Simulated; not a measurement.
# Ge2Rb6C2, PBE: a self-consistent calculation at fixed positions

Program: an electronic-structure code (development build), plane waves with its own PAW datasets. The cell is a known structure type with other elements put in, then strained and with its atoms displaced. It was generated, and needn't be a real material.

## Input

Lengths are in Å, energies in eV and positions fractional. Keys for the starting density, mixing and convergence are left out.

```yaml
crystal:
  lattice:
    - [-0.045712, 7.146689, 0.001891]
    - [7.162869, -0.045712, 0.017766]
    - [3.545257, 3.549071, -5.328818]
  atoms:
    - { symbol: Ge, position: [0.746317, 0.246654, 0.498174] }
    - { symbol: Ge, position: [0.248007, 0.747669, 0.497169] }
    - { symbol: Rb, position: [0.712753, 0.203899, 0.995571] }
    - { symbol: Rb, position: [0.212631, 0.304969, 0.99126] }
    - { symbol: Rb, position: [0.296452, 0.803226, 0.00979] }
    - { symbol: Rb, position: [0.796087, 0.693077, 0.007323] }
    - { symbol: C, position: [0.999307, 0.996268, 0.996435] }
    - { symbol: C, position: [0.495681, 0.493866, 0.997324] }
    - { symbol: Rb, position: [0.255771, 0.24725, 0.496697] }
    - { symbol: Rb, position: [0.747689, 0.75347, 0.502078] }
kpoints:
  mp_grid: { grid: [3, 3, 4], shift: [0.5, 0.5, 0.0] }
magnetization:
  spin_polarized: false
scf:
  occupations: { method: fermi_dirac }
  lower_state_search: "off"
hamiltonian:
  pseudopotentials: { kind: paw }
  xc: pbe
basis:
  ecutwfc: 420
```

## Result

- Free energy: -28680.5452 eV per cell, -2868.0545 eV per atom (its zero depends on the PAW datasets)
- Energy extrapolated to zero smearing: -28680.2639 eV per cell
- Valence electrons: 90
- k-points at the start of the run: 19
- Spin: not polarised

Electrons near each atom are the smooth valence density's integral over a sphere (radii in Å: Ge 1.40, Rb 1.40, C 1.06). The spheres may overlap, only waves up to 11 Å⁻¹ are summed, and the values aren't ionic charges.

| Atom | Electrons |
|---|---|
| Ge 1 | 12.64 |
| Ge 2 | 12.65 |
| Rb 3 | 7.57 |
| Rb 4 | 7.58 |
| Rb 5 | 7.58 |
| Rb 6 | 7.57 |
| C 7 | 3.37 |
| C 8 | 3.37 |
| Rb 9 | 7.56 |
| Rb 10 | 7.56 |

Long-wave Fourier components of the smooth valence density, as its integral over the cell times exp(-iG·r), in electrons:

| h k l | d, Å | Re | Im |
|---|---|---|---|
| 0 1 0 | 5.962 | -0.17 | -0.19 |
| 1 0 0 | 5.940 | -0.50 | -0.07 |
| 1 0 1 | 5.937 | 0.25 | 0.04 |
| 0 1 1 | 5.934 | 0.23 | -0.28 |
| 0 0 1 | 5.339 | -4.09 | -0.44 |
| 1 -1 0 | 5.091 | -6.50 | -0.49 |
| 1 1 1 | 5.027 | -6.54 | -1.39 |
| 1 -1 1 | 3.690 | 14.7 | 0.39 |
| 1 -1 -1 | 3.679 | 15.4 | -0.82 |
| 1 1 0 | 3.667 | 15.3 | 0.93 |
| 1 1 2 | 3.653 | 14.6 | 1.37 |
| 0 2 1 | 3.581 | 21.0 | 1.87 |
| 2 0 1 | 3.573 | 20.1 | 2.24 |
| 0 1 -1 | 3.194 | -1.30 | -0.07 |

This state isn't known to be the ground state.
